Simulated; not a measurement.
# Ag2O2Mn, HSE06: a self-consistent calculation at fixed positions

Program: an electronic-structure code (development build), plane waves with its own PAW datasets. The cell is a known structure type with other elements put in, at an estimated volume. It was generated, and needn't be a real material.

## Input

Lengths are in Å, energies in eV and positions fractional. Keys for the starting density, mixing and convergence are left out.

```yaml
crystal:
  lattice:
    - [2.94455029, 0.0, 0.0]
    - [-1.47227515, 2.55005793, 0.0]
    - [-1.47227515, 0.85001931, 8.11235781]
  atoms:
    - { symbol: Ag, position: [0.2137, 0.7863, 0.6411], spin: 0.0 }
    - { symbol: Ag, position: [0.7863, 0.2137, 0.3589], spin: 0.0 }
    - { symbol: O, position: [0.3762, 0.6238, 0.1286], spin: 0.0 }
    - { symbol: O, position: [0.6238, 0.3762, 0.8714], spin: 0.0 }
    - { symbol: Mn, position: [0.0, 0.0, 0.0], spin: 4.5 }
kpoints:
  mp_grid: { grid: [4, 4, 1], shift: [0, 0, 0] }
magnetization:
  spin_polarized: true
scf:
  occupations: { method: methfessel_paxton, width: 0.0136 }
hamiltonian:
  pseudopotentials: { kind: paw }
  xc: hse06
basis:
  ecutwfc: 420
```

## Result

The hybrid ran on the mesh above. Its free energy and density were then corrected to a 7×7×3 mesh, by adding the change that a PBE run showed between the two meshes.

- Free energy: -20219.3696 eV per cell, -4043.8739 eV per atom (its zero depends on the PAW datasets)
- Valence electrons: 65
- Spin: collinear
- Total spin moment of the cell: about 3.8 μB

Electrons near each atom are the smooth valence density's integral over a sphere (radii in Å: Ag 1.40, O 0.95, Mn 1.40). The spheres may overlap, only waves up to 11 Å⁻¹ are summed, and the values aren't ionic charges. The spin moments are the program's own, from other spheres that don't overlap.

| Atom | Electrons | Spin moment, μB |
|---|---|---|
| Ag 1 | 18.04 | 0.02 |
| Ag 2 | 18.04 | 0.02 |
| O 3 | 5.74 | 0.03 |
| O 4 | 5.74 | 0.03 |
| Mn 5 | 15.10 | 3.48 |

Long-wave Fourier components of the smooth valence density, as its integral over the cell times exp(-iG·r), in electrons:

| h k l | d, Å | Re | Im |
|---|---|---|---|
| 0 0 1 | 8.112 | -0.54 | 0.00 |
| 0 0 2 | 4.056 | 5.50 | 0.00 |
| 0 0 3 | 2.704 | 23.9 | 0.00 |
| 1 0 0 | 2.536 | 8.51 | 0.00 |
| 1 -1 -1 | 2.536 | 8.52 | 0.00 |
| 0 1 0 | 2.536 | 8.52 | 0.00 |
| 1 0 -1 | 2.496 | -10.3 | 0.00 |
| 1 -1 0 | 2.496 | -10.3 | 0.00 |
| 0 1 1 | 2.496 | -10.3 | 0.00 |
| 1 0 1 | 2.352 | 13.8 | 0.00 |
| 1 -1 -2 | 2.352 | 13.8 | 0.00 |
| 0 1 -1 | 2.352 | 13.8 | 0.00 |
| 1 0 -2 | 2.259 | 31.4 | 0.00 |
| 1 -1 1 | 2.259 | 31.3 | 0.00 |

This state isn't known to be the ground state.
